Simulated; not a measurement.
# C2Li4YbP, r2SCAN +U: a self-consistent calculation at fixed positions

Program: an electronic-structure code (development build), plane waves with its own PAW datasets. The cell is a stack of two films. It was generated, and needn't be a real material.

## Input

Lengths are in Å, energies in eV and positions fractional. Keys for the starting density, mixing and convergence are left out.

```yaml
crystal:
  lattice:
    - [3.752737, -0.000778, 0.000561]
    - [1.875695, 3.241578, 0.008976]
    - [0.001406, 0.025161, 9.407198]
  atoms:
    - { symbol: C, position: [0.855109, 0.110978, 0.144293] }
    - { symbol: C, position: [0.169533, 0.445065, 0.444054] }
    - { symbol: Li, position: [0.153321, 0.523775, 0.198889] }
    - { symbol: Li, position: [0.502403, 0.798168, 0.497728] }
    - { symbol: Li, position: [0.507702, 0.813947, 0.064356] }
    - { symbol: Li, position: [0.829993, 0.217455, 0.373521] }
    - { symbol: Yb, position: [0.015372, 0.780661, 0.676367], spin: 1.0 }
    - { symbol: P, position: [0.674858, 0.519039, 0.865105] }
kpoints:
  mp_grid: { grid: [6, 6, 2], shift: [0.0, 0.5, 0.5] }
magnetization:
  spin_polarized: true
scf:
  occupations: { method: fermi_dirac, width: 0.0134 }
hamiltonian:
  pseudopotentials: { kind: paw }
  xc: r2scan
  hubbard: { projectors: atomic, sites: [{ species: Yb, l: f, u_eff: 5.05 }] }
basis:
  ecutwfc: 500
```

## Result

- Free energy: -15883.0065 eV per cell, -1985.3758 eV per atom (its zero depends on the PAW datasets)
- Energy extrapolated to zero smearing: -15883.0056 eV per cell
- Valence electrons: 49
- k-points at the start of the run: 36
- Spin: collinear
- Total spin moment of the cell: about 0.3 μB

Electrons near each atom are the smooth valence density's integral over a sphere (radii in Å: C 1.06, Li 1.40, Yb 1.40, P 1.39). The spheres may overlap, only waves up to 11 Å⁻¹ are summed, and the values aren't ionic charges. The spin moments are the program's own, from other spheres that don't overlap.

| Atom | Electrons | Spin moment, μB |
|---|---|---|
| C 1 | 3.34 | 0.98 |
| C 2 | 3.48 | -0.60 |
| Li 3 | 3.11 | 0.02 |
| Li 4 | 3.24 | -0.01 |
| Li 5 | 3.20 | 0.02 |
| Li 6 | 3.25 | 0.00 |
| Yb 7 | 22.25 | -0.10 |
| P 8 | 4.33 | -0.13 |

Eigenvalues of the Hubbard occupation matrices (spin up; spin down):

- Yb 7 4f: 0.97 0.97 0.98 0.99 0.99 0.99 0.99; 0.98 0.98 0.99 0.99 1.00 1.00 1.00

Long-wave Fourier components of the smooth valence density, as its integral over the cell times exp(-iG·r), in electrons:

| h k l | d, Å | Re | Im |
|---|---|---|---|
| 0 0 1 | 9.407 | -9.72 | 13.7 |
| 0 0 2 | 4.704 | -8.66 | -14.3 |
| 1 0 0 | 3.248 | 17.2 | 0.17 |
| 1 1 0 | 3.247 | 5.70 | 14.4 |
| 0 1 0 | 3.242 | 0.49 | 16.7 |
| 0 0 3 | 3.136 | 9.92 | -7.36 |
| 1 0 -1 | 3.073 | -9.10 | -8.46 |
| 1 1 1 | 3.072 | -11.9 | -4.98 |
| 0 1 1 | 3.070 | -16.7 | -4.13 |
| 1 0 1 | 3.068 | -7.73 | 15.1 |
| 1 1 -1 | 3.067 | 11.2 | -11.7 |
| 0 1 -1 | 3.060 | 16.6 | -7.99 |
| 1 0 -2 | 2.676 | -10.5 | 12.1 |
| 1 1 2 | 2.676 | 8.04 | -15.1 |

This state isn't known to be the ground state.
